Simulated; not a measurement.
# Sr2CuO2Cl2, a composed functional: a self-consistent calculation at fixed positions

Program: an electronic-structure code (development build), plane waves with its own PAW datasets. The cell is a slab in vacuum. It was generated, and needn't be a real material.

## Input

Lengths are in Å, energies in eV and positions fractional. Keys for the starting density, mixing and convergence are left out.

```yaml
crystal:
  lattice:
    - [4.085761, 0.0, 0.0]
    - [-1.995119, 8.233831, 0.0]
    - [0.0, 0.0, 12.807775]
  atoms:
    - { symbol: Sr, position: [0.597006, 0.25321, 0.083711] }
    - { symbol: Sr, position: [0.364896, 0.820701, 0.177026] }
    - { symbol: Cu, position: [0.082121, 0.123294, 0.279789] }
    - { symbol: O, position: [0.60761, 0.111836, 0.256094] }
    - { symbol: O, position: [0.086954, 0.074337, 0.114929] }
    - { symbol: Cl, position: [0.818861, 0.618091, 0.042326] }
    - { symbol: Cl, position: [0.223978, 0.465632, 0.229252] }
kpoints:
  mp_grid: { grid: [5, 3, 1], shift: [0.0, 0.5, 0.0] }
magnetization:
  spin_polarized: true
scf:
  occupations: { method: gaussian, width: 0.0105 }
hamiltonian:
  pseudopotentials: { kind: paw }
  xc:
    exchange: { pbe: { weight: 1.0, kappa: 0.938, mu: 0.1775 } }
    correlation: pbe
basis:
  ecutwfc: 420
```

## Result

- Free energy: -16925.2586 eV per cell, -2417.8941 eV per atom (its zero depends on the PAW datasets)
- Energy extrapolated to zero smearing: -16925.2580 eV per cell
- Valence electrons: 65
- k-points at the start of the run: 8
- Spin: collinear
- Total spin moment of the cell: about 0.6 μB

Electrons near each atom are the smooth valence density's integral over a sphere (radii in Å: Sr 1.40, Cu 1.40, O 0.95, Cl 1.28). The spheres may overlap, only waves up to 11 Å⁻¹ are summed, and the values aren't ionic charges. The spin moments are the program's own, from other spheres that don't overlap.

| Atom | Electrons | Spin moment, μB |
|---|---|---|
| Sr 1 | 8.06 | 0.00 |
| Sr 2 | 7.94 | 0.00 |
| Cu 3 | 18.29 | 0.26 |
| O 4 | 5.53 | 0.08 |
| O 5 | 5.51 | 0.19 |
| Cl 6 | 6.20 | 0.00 |
| Cl 7 | 6.19 | 0.00 |

Long-wave Fourier components of the smooth valence density, as the integral over the cell of the density times exp(-iG·r), in electrons:

| h k l | d, Å | Re | Im |
|---|---|---|---|
| 0 0 1 | 12.808 | 20.5 | -49.9 |
| 0 1 0 | 8.234 | 15.0 | -17.0 |
| 0 1 1 | 6.926 | -18.2 | -15.3 |
| 0 1 -1 | 6.926 | 13.2 | 16.9 |
| 0 0 2 | 6.404 | -23.0 | -17.0 |
| 0 1 2 | 5.055 | -12.6 | 12.5 |
| 0 1 -2 | 5.055 | -17.6 | 10.6 |
| 0 0 3 | 4.269 | 1.44 | 10.4 |
| 0 2 0 | 4.117 | -0.44 | -23.6 |
| 1 0 0 | 3.971 | 8.13 | -8.70 |
| 1 -1 0 | 3.960 | 7.94 | 0.31 |
| 0 2 1 | 3.919 | -22.2 | -3.72 |
| 0 2 -1 | 3.919 | 14.9 | -0.68 |
| 1 0 1 | 3.793 | -14.7 | -3.95 |

This state isn't known to be the ground state.
